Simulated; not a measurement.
# Ta2Pb8, r2SCAN: a self-consistent calculation at fixed positions

Program: an electronic-structure code (development build), plane waves with its own PAW datasets. The cell is a known structure type with other elements put in, at an estimated volume. It was generated, and needn't be a real material.

## Input

Lengths are in Å, energies in eV and positions fractional. Keys for the starting density, mixing and convergence are left out.

```yaml
crystal:
  lattice:
    - [6.363779, 0.0, 0.0]
    - [3.18189, -6.671008, 0.0]
    - [2.45726, 0.0, -6.52361]
  atoms:
    - { symbol: Ta, position: [0.06241, 0.87518, 0.75] }
    - { symbol: Ta, position: [0.93759, 0.12482, 0.25] }
    - { symbol: Pb, position: [0.36236, 0.82282, 0.32203] }
    - { symbol: Pb, position: [0.81482, 0.82282, 0.17797] }
    - { symbol: Pb, position: [0.63764, 0.17718, 0.67797] }
    - { symbol: Pb, position: [0.18518, 0.17718, 0.82203] }
    - { symbol: Pb, position: [0.49503, 0.5577, 0.81004] }
    - { symbol: Pb, position: [0.94727, 0.5577, 0.68996] }
    - { symbol: Pb, position: [0.50497, 0.4423, 0.18996] }
    - { symbol: Pb, position: [0.05273, 0.4423, 0.31004] }
kpoints:
  mp_grid: { grid: [4, 3, 3], shift: [0.5, 0.5, 0.5] }
magnetization:
  spin_polarized: false
scf:
  occupations: { method: cold, width: 0.033 }
  lower_state_search: "off"
hamiltonian:
  pseudopotentials: { kind: paw }
  xc: r2scan
basis:
  ecutwfc: 500
```

## Result

- Free energy: -115246.1535 eV per cell, -11524.6154 eV per atom (its zero depends on the PAW datasets)
- Energy extrapolated to zero smearing: -115246.1534 eV per cell
- Valence electrons: 138
- k-points at the start of the run: 18
- Spin: not polarised

Electrons near each atom are the smooth valence density's integral over a sphere (radii in Å: Ta 1.40, Pb 1.40). The spheres may overlap, only waves up to 11 Å⁻¹ are summed, and the values aren't ionic charges.

| Atom | Electrons |
|---|---|
| Ta 1 | 11.03 |
| Ta 2 | 11.03 |
| Pb 3 | 12.29 |
| Pb 4 | 12.29 |
| Pb 5 | 12.29 |
| Pb 6 | 12.29 |
| Pb 7 | 12.31 |
| Pb 8 | 12.31 |
| Pb 9 | 12.31 |
| Pb 10 | 12.31 |

Long-wave Fourier components of the smooth valence density, as its integral over the cell times exp(-iG·r), in electrons:

| h k l | d, Å | Re | Im |
|---|---|---|---|
| 0 1 0 | 6.671 | -7.98 | 0.00 |
| 1 0 0 | 5.438 | 12.1 | 0.00 |
| 1 1 0 | 5.438 | 12.1 | 0.00 |
| 1 0 1 | 5.053 | -0.85 | 0.00 |
| 1 1 1 | 5.053 | 0.84 | 0.00 |
| 0 1 1 | 4.664 | 6.55 | 0.00 |
| 0 1 -1 | 4.664 | -6.55 | 0.00 |
| 1 0 -1 | 3.640 | -8.32 | 0.00 |
| 1 1 -1 | 3.640 | 8.32 | 0.00 |
| 1 -1 0 | 3.563 | 9.07 | 0.00 |
| 1 2 0 | 3.563 | 9.07 | 0.00 |
| 1 -1 1 | 3.448 | 47.9 | 0.00 |
| 1 2 1 | 3.448 | -47.9 | 0.00 |
| 0 2 0 | 3.336 | 4.49 | 0.00 |

This state isn't known to be the ground state.
